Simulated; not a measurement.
# Ge4Gd2Au4, PBE: a self-consistent calculation at fixed positions

Program: an electronic-structure code (development build), plane waves with its own PAW datasets. The cell is a known structure type with other elements put in, at an estimated volume. It was generated, and needn't be a real material.

## Input

Lengths are in Å, energies in eV and positions fractional. Keys for the starting density, mixing and convergence are left out.

```yaml
crystal:
  lattice:
    - [0.0, 4.36559457, 0.0]
    - [8.73118913, 0.0, 0.0]
    - [2.18279728, 2.18279728, -5.03170242]
  atoms:
    - { symbol: Ge, position: [0.375, 0.1875, 0.25] }
    - { symbol: Ge, position: [0.375, 0.6875, 0.25] }
    - { symbol: Ge, position: [0.625, 0.3125, 0.75] }
    - { symbol: Ge, position: [0.625, 0.8125, 0.75] }
    - { symbol: Gd, position: [0.0, 0.0, 0.0], spin: 7.0 }
    - { symbol: Gd, position: [0.0, 0.5, 0.0], spin: -7.0 }
    - { symbol: Au, position: [0.75, 0.125, 0.5] }
    - { symbol: Au, position: [0.75, 0.625, 0.5] }
    - { symbol: Au, position: [0.25, 0.375, 0.5] }
    - { symbol: Au, position: [0.25, 0.875, 0.5] }
kpoints:
  mp_grid: { grid: [5, 3, 4], shift: [0.5, 0.5, 0.0] }
magnetization:
  spin_polarized: true
scf:
  occupations: { method: fermi_dirac }
hamiltonian:
  pseudopotentials: { kind: paw }
  xc: pbe
basis:
  ecutwfc: 420
```

## Result

- Free energy: -88446.0735 eV per cell, -8844.6074 eV per atom (its zero depends on the PAW datasets)
- Energy extrapolated to zero smearing: -88445.9813 eV per cell
- Valence electrons: 168
- k-points at the start of the run: 31
- Spin: collinear
- Total spin moment of the cell: about 0.0 μB

Electrons near each atom are the smooth valence density's integral over a sphere (radii in Å: Ge 1.40, Gd 1.40, Au 1.40). The spheres may overlap, only waves up to 11 Å⁻¹ are summed, and the values aren't ionic charges. The spin moments are the program's own, from other spheres that don't overlap.

| Atom | Electrons | Spin moment, μB |
|---|---|---|
| Ge 1 | 13.29 | 0.00 |
| Ge 2 | 13.29 | 0.00 |
| Ge 3 | 13.29 | 0.00 |
| Ge 4 | 13.29 | 0.00 |
| Gd 5 | 15.70 | 6.90 |
| Gd 6 | 15.70 | -6.90 |
| Au 7 | 18.12 | 0.00 |
| Au 8 | 18.12 | 0.00 |
| Au 9 | 18.12 | 0.00 |
| Au 10 | 18.12 | 0.00 |

Long-wave Fourier components of the smooth valence density, as its integral over the cell times exp(-iG·r), in electrons:

| h k l | d, Å | Re | Im |
|---|---|---|---|
| 0 0 1 | 5.032 | -34.6 | 0.00 |
| 1 0 0 | 4.005 | -5.94 | 0.00 |
| 1 0 1 | 4.005 | -5.94 | 0.00 |
| 0 2 0 | 4.005 | -5.94 | 0.00 |
| 0 2 1 | 4.005 | -5.94 | 0.00 |
| 1 2 1 | 3.087 | 12.5 | 0.00 |
| 1 -2 0 | 3.087 | 12.4 | 0.00 |
| 1 0 2 | 2.660 | 43.9 | 0.00 |
| 1 0 -1 | 2.660 | 43.9 | 0.00 |
| 0 2 -1 | 2.660 | 43.9 | 0.00 |
| 0 2 2 | 2.660 | 43.9 | 0.00 |
| 1 2 0 | 2.631 | 59.5 | 0.00 |
| 1 -2 1 | 2.631 | 59.5 | 0.00 |
| 1 2 2 | 2.631 | 59.5 | 0.00 |

This state isn't known to be the ground state.
